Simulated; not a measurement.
# Ru3YbB, PBE: a self-consistent calculation at fixed positions

Program: an electronic-structure code (development build), plane waves with its own PAW datasets. The cell is a known structure type with other elements put in, then strained and with its atoms displaced. It was generated, and needn't be a real material.

## Input

Lengths are in Å, energies in eV and positions fractional. Keys for the starting density, mixing and convergence are left out.

```yaml
crystal:
  lattice:
    - [4.024806, 0.00147, -0.002381]
    - [0.00147, 4.022767, -0.003373]
    - [-0.002381, -0.003373, 4.015497]
  atoms:
    - { symbol: Ru, position: [0.011261, 0.496237, 0.490916] }
    - { symbol: Ru, position: [0.492399, 0.998052, 0.513198] }
    - { symbol: Ru, position: [0.498515, 0.488689, 0.99616] }
    - { symbol: Yb, position: [0.015743, 0.002225, 0.012123] }
    - { symbol: B, position: [0.501461, 0.50115, 0.504048] }
kpoints:
  mp_grid: { grid: [5, 5, 5], shift: [0.0, 0.5, 0.5] }
magnetization:
  spin_polarized: false
scf:
  occupations: { method: fermi_dirac }
  lower_state_search: "off"
hamiltonian:
  pseudopotentials: { kind: paw }
  xc: pbe
basis:
  ecutwfc: 420
```

## Result

- Free energy: -31586.7713 eV per cell, -6317.3543 eV per atom (its zero depends on the PAW datasets)
- Energy extrapolated to zero smearing: -31586.6199 eV per cell
- Valence electrons: 75
- k-points at the start of the run: 63
- Spin: not polarised

Electrons near each atom are the smooth valence density's integral over a sphere (radii in Å: Ru 1.40, Yb 1.40, B 1.15). The spheres may overlap, only waves up to 11 Å⁻¹ are summed, and the values aren't ionic charges.

| Atom | Electrons |
|---|---|
| Ru 1 | 15.63 |
| Ru 2 | 15.63 |
| Ru 3 | 15.64 |
| Yb 4 | 22.46 |
| B 5 | 4.08 |

Long-wave Fourier components of the smooth valence density, as its integral over the cell times exp(-iG·r), in electrons:

| h k l | d, Å | Re | Im |
|---|---|---|---|
| 1 0 0 | 4.025 | 5.02 | -3.41 |
| 0 1 0 | 4.023 | 5.16 | -1.24 |
| 0 0 1 | 4.016 | 5.14 | -0.80 |
| 1 1 0 | 2.846 | 7.88 | -1.18 |
| 1 0 -1 | 2.844 | 7.97 | 2.19 |
| 0 1 -1 | 2.844 | 8.00 | -0.60 |
| 1 -1 0 | 2.844 | 7.95 | -1.36 |
| 1 0 1 | 2.841 | 7.73 | -3.31 |
| 0 1 1 | 2.840 | 7.95 | -0.97 |
| 1 1 -1 | 2.324 | 34.3 | 0.17 |
| 1 -1 1 | 2.321 | 34.2 | -3.04 |
| 1 -1 -1 | 2.321 | 34.2 | -1.01 |
| 1 1 1 | 2.320 | 34.1 | -1.85 |
| 2 0 0 | 2.012 | 29.5 | -2.51 |

This state isn't known to be the ground state.
